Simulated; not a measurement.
# Pb2Ge4Pr4, PBE: a self-consistent calculation at fixed positions

Program: an electronic-structure code (development build), plane waves with its own PAW datasets. The cell is a known structure type with other elements put in, then strained and with its atoms displaced. It was generated, and needn't be a real material.

## Input

Lengths are in Å, energies in eV and positions fractional. Keys for the starting density, mixing and convergence are left out.

```yaml
crystal:
  lattice:
    - [7.710413, 0.016906, 0.003243]
    - [0.016906, 7.705101, 0.010569]
    - [0.001872, 0.0061, 4.44558]
  atoms:
    - { symbol: Pb, position: [0.997786, 0.000191, 0.991775], spin: 0.0 }
    - { symbol: Pb, position: [0.503468, 0.503256, 0.002409], spin: 0.0 }
    - { symbol: Ge, position: [0.384195, 0.879626, 0.004667], spin: 0.0 }
    - { symbol: Ge, position: [0.115633, 0.377148, 0.995386], spin: 0.0 }
    - { symbol: Ge, position: [0.619324, 0.119358, 0.00614], spin: 0.0 }
    - { symbol: Ge, position: [0.883043, 0.614721, 0.998837], spin: 0.0 }
    - { symbol: Pr, position: [0.173085, 0.675574, 0.48857], spin: 2.0 }
    - { symbol: Pr, position: [0.327554, 0.182102, 0.504131], spin: 2.0 }
    - { symbol: Pr, position: [0.814167, 0.319615, 0.503951], spin: 2.0 }
    - { symbol: Pr, position: [0.68479, 0.816501, 0.495159], spin: 2.0 }
kpoints:
  mp_grid: { grid: [3, 3, 4], shift: [0.5, 0.5, 0.5] }
magnetization:
  spin_polarized: true
scf:
  occupations: { method: fermi_dirac }
hamiltonian:
  pseudopotentials: { kind: paw }
  xc: pbe
basis:
  ecutwfc: 420
```

## Result

- Free energy: -68737.9764 eV per cell, -6873.7976 eV per atom (its zero depends on the PAW datasets)
- Energy extrapolated to zero smearing: -68737.5982 eV per cell
- Valence electrons: 136
- k-points at the start of the run: 18
- Spin: collinear
- Total spin moment of the cell: about 9.7 μB

Electrons near each atom are the smooth valence density's integral over a sphere (radii in Å: Pb 1.40, Ge 1.40, Pr 1.40). The spheres may overlap, only waves up to 11 Å⁻¹ are summed, and the values aren't ionic charges. The spin moments are the program's own, from other spheres that don't overlap.

| Atom | Electrons | Spin moment, μB |
|---|---|---|
| Pb 1 | 12.09 | 0.01 |
| Pb 2 | 12.11 | 0.01 |
| Ge 3 | 12.95 | -0.01 |
| Ge 4 | 12.97 | -0.01 |
| Ge 5 | 12.98 | -0.01 |
| Ge 6 | 13.00 | -0.01 |
| Pr 7 | 10.45 | 2.23 |
| Pr 8 | 10.45 | 2.23 |
| Pr 9 | 10.45 | 2.22 |
| Pr 10 | 10.44 | 2.23 |

Long-wave Fourier components of the smooth valence density, as its integral over the cell times exp(-iG·r), in electrons:

| h k l | d, Å | Re | Im |
|---|---|---|---|
| 1 0 0 | 7.710 | 0.04 | 1.52 |
| 0 1 0 | 7.705 | -0.73 | -0.30 |
| 1 1 0 | 5.462 | -11.3 | 0.30 |
| 1 -1 0 | 5.438 | -11.3 | -0.48 |
| 0 0 1 | 4.446 | 32.8 | -0.44 |
| 0 1 1 | 3.855 | 1.46 | -0.15 |
| 2 0 0 | 3.855 | 4.26 | -0.21 |
| 1 0 1 | 3.853 | 0.15 | 1.33 |
| 0 2 0 | 3.853 | 2.48 | -0.69 |
| 1 0 -1 | 3.850 | 0.23 | -1.26 |
| 0 1 -1 | 3.846 | -0.87 | -0.03 |
| 2 1 0 | 3.454 | -9.61 | 1.29 |
| 1 2 0 | 3.452 | 10.1 | 0.63 |
| 1 1 1 | 3.452 | 0.30 | -1.92 |

This state isn't known to be the ground state. An open f shell has many self-consistent states, and a run often ends in a higher one.
